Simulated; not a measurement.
# Ru2Ge3, r2SCAN: a self-consistent calculation at fixed positions

Program: an electronic-structure code (development build), plane waves with its own PAW datasets. The cell is a known structure type with other elements put in, at an estimated volume. It was generated, and needn't be a real material.

## Input

Lengths are in Å, energies in eV and positions fractional. Keys for the starting density, mixing and convergence are left out.

```yaml
crystal:
  lattice:
    - [2.07412499, 3.59248624, 0.0]
    - [-2.07412499, 3.59248624, 0.0]
    - [0.0, 0.0, 5.00862673]
  atoms:
    - { symbol: Ru, position: [0.3333, 0.3334, 0.138] }
    - { symbol: Ru, position: [0.6667, 0.6666, 0.862] }
    - { symbol: Ge, position: [0.0, 0.0, 0.0] }
    - { symbol: Ge, position: [0.3333, 0.3334, 0.625] }
    - { symbol: Ge, position: [0.6667, 0.6666, 0.375] }
kpoints:
  mp_grid: { grid: [5, 5, 4], shift: [0.0, 0.0, 0.0] }
magnetization:
  spin_polarized: false
scf:
  occupations: { method: fermi_dirac }
  lower_state_search: "off"
hamiltonian:
  pseudopotentials: { kind: paw }
  xc: r2scan
basis:
  ecutwfc: 500
```

## Result

- Free energy: -24690.3162 eV per cell, -4938.0632 eV per atom (its zero depends on the PAW datasets)
- Energy extrapolated to zero smearing: -24690.2722 eV per cell
- Valence electrons: 74
- k-points at the start of the run: 33
- Spin: not polarised

Electrons near each atom are the smooth valence density's integral over a sphere (radii in Å: Ru 1.40, Ge 1.40). The spheres may overlap, only waves up to 11 Å⁻¹ are summed, and the values aren't ionic charges.

| Atom | Electrons |
|---|---|
| Ru 1 | 15.72 |
| Ru 2 | 15.72 |
| Ge 3 | 13.51 |
| Ge 4 | 13.25 |
| Ge 5 | 13.25 |

Long-wave Fourier components of the smooth valence density, as the integral over the cell of the density times exp(-iG·r), in electrons:

| h k l | d, Å | Re | Im |
|---|---|---|---|
| 0 0 1 | 5.009 | 12.2 | 0.00 |
| 0 1 0 | 3.592 | -11.2 | 0.00 |
| 1 0 0 | 3.592 | -11.2 | 0.00 |
| 1 1 0 | 3.592 | -11.2 | 0.00 |
| 0 1 1 | 2.919 | 9.22 | 0.00 |
| 0 1 -1 | 2.919 | 11.1 | 0.00 |
| 1 0 1 | 2.919 | 9.21 | 0.00 |
| 1 0 -1 | 2.919 | 11.1 | 0.00 |
| 1 1 1 | 2.919 | 11.1 | 0.00 |
| 1 1 -1 | 2.919 | 9.21 | 0.00 |
| 0 0 2 | 2.504 | 5.98 | 0.00 |
| 1 -1 0 | 2.074 | 34.7 | 0.00 |
| 1 2 0 | 2.074 | 34.7 | 0.00 |
| 2 1 0 | 2.074 | 34.7 | 0.00 |

This state isn't known to be the ground state.
